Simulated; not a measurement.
# IrN2C2S2, a composed functional: a self-consistent calculation at fixed positions

Program: an electronic-structure code (development build), plane waves with its own PAW datasets. The cell is a known structure type with other elements put in, then strained and with its atoms displaced. It was generated, and needn't be a real material.

## Input

Lengths are in Å, energies in eV and positions fractional. Keys for the starting density, mixing and convergence are left out.

```yaml
crystal:
  lattice:
    - [0.048069, 3.843094, -0.050737]
    - [5.467017, -1.85446, 0.027383]
    - [1.665455, 0.09873, -6.123927]
  atoms:
    - { symbol: Ir, position: [0.01139, 0.0014, 0.003103] }
    - { symbol: "N", position: [0.864888, 0.720504, 0.827572] }
    - { symbol: "N", position: [0.150542, 0.285646, 0.177596] }
    - { symbol: C, position: [0.750549, 0.498866, 0.76731] }
    - { symbol: C, position: [0.252523, 0.499025, 0.223341] }
    - { symbol: S, position: [0.634297, 0.249701, 0.729462] }
    - { symbol: S, position: [0.377413, 0.754122, 0.267414] }
kpoints:
  mp_grid: { grid: [5, 4, 3], shift: [0.5, 0.0, 0.0] }
magnetization:
  spin_polarized: false
scf:
  occupations: { method: fermi_dirac }
  lower_state_search: "off"
hamiltonian:
  pseudopotentials: { kind: paw }
  xc: { exchange: slater, correlation: lda }
basis:
  ecutwfc: 420
```

## Result

- Free energy: -14629.4768 eV per cell, -2089.9253 eV per atom (its zero depends on the PAW datasets)
- Energy extrapolated to zero smearing: -14629.4152 eV per cell
- Valence electrons: 47
- k-points at the start of the run: 31
- Spin: not polarised

Electrons near each atom are the smooth valence density's integral over a sphere (radii in Å: Ir 1.40, N 1.02, C 1.06, S 1.32). The spheres may overlap, only waves up to 11 Å⁻¹ are summed, and the values aren't ionic charges.

| Atom | Electrons |
|---|---|
| Ir 1 | 15.69 |
| N 2 | 4.88 |
| N 3 | 5.05 |
| C 4 | 4.56 |
| C 5 | 4.72 |
| S 6 | 5.98 |
| S 7 | 5.88 |

Long-wave Fourier components of the smooth valence density, as its integral over the cell times exp(-iG·r), in electrons:

| h k l | d, Å | Re | Im |
|---|---|---|---|
| 0 0 1 | 6.123 | 18.6 | -0.32 |
| 0 1 0 | 5.298 | 5.87 | -0.11 |
| 0 1 1 | 4.654 | 12.5 | -0.15 |
| 1 0 0 | 3.631 | 11.6 | -0.89 |
| 1 -1 0 | 3.592 | 11.5 | -0.74 |
| 0 1 -1 | 3.571 | 10.0 | 0.26 |
| 1 0 1 | 3.293 | -0.80 | -0.79 |
| 1 -1 -1 | 3.189 | -0.31 | -0.07 |
| 0 0 2 | 3.062 | -3.27 | -0.64 |
| 1 -1 1 | 3.015 | 24.6 | -1.12 |
| 0 1 2 | 3.014 | 8.65 | 0.04 |
| 1 0 -1 | 2.978 | 24.5 | -1.06 |
| 0 2 1 | 2.703 | 9.59 | -0.27 |
| 0 2 0 | 2.649 | 2.99 | 0.26 |

This state isn't known to be the ground state.
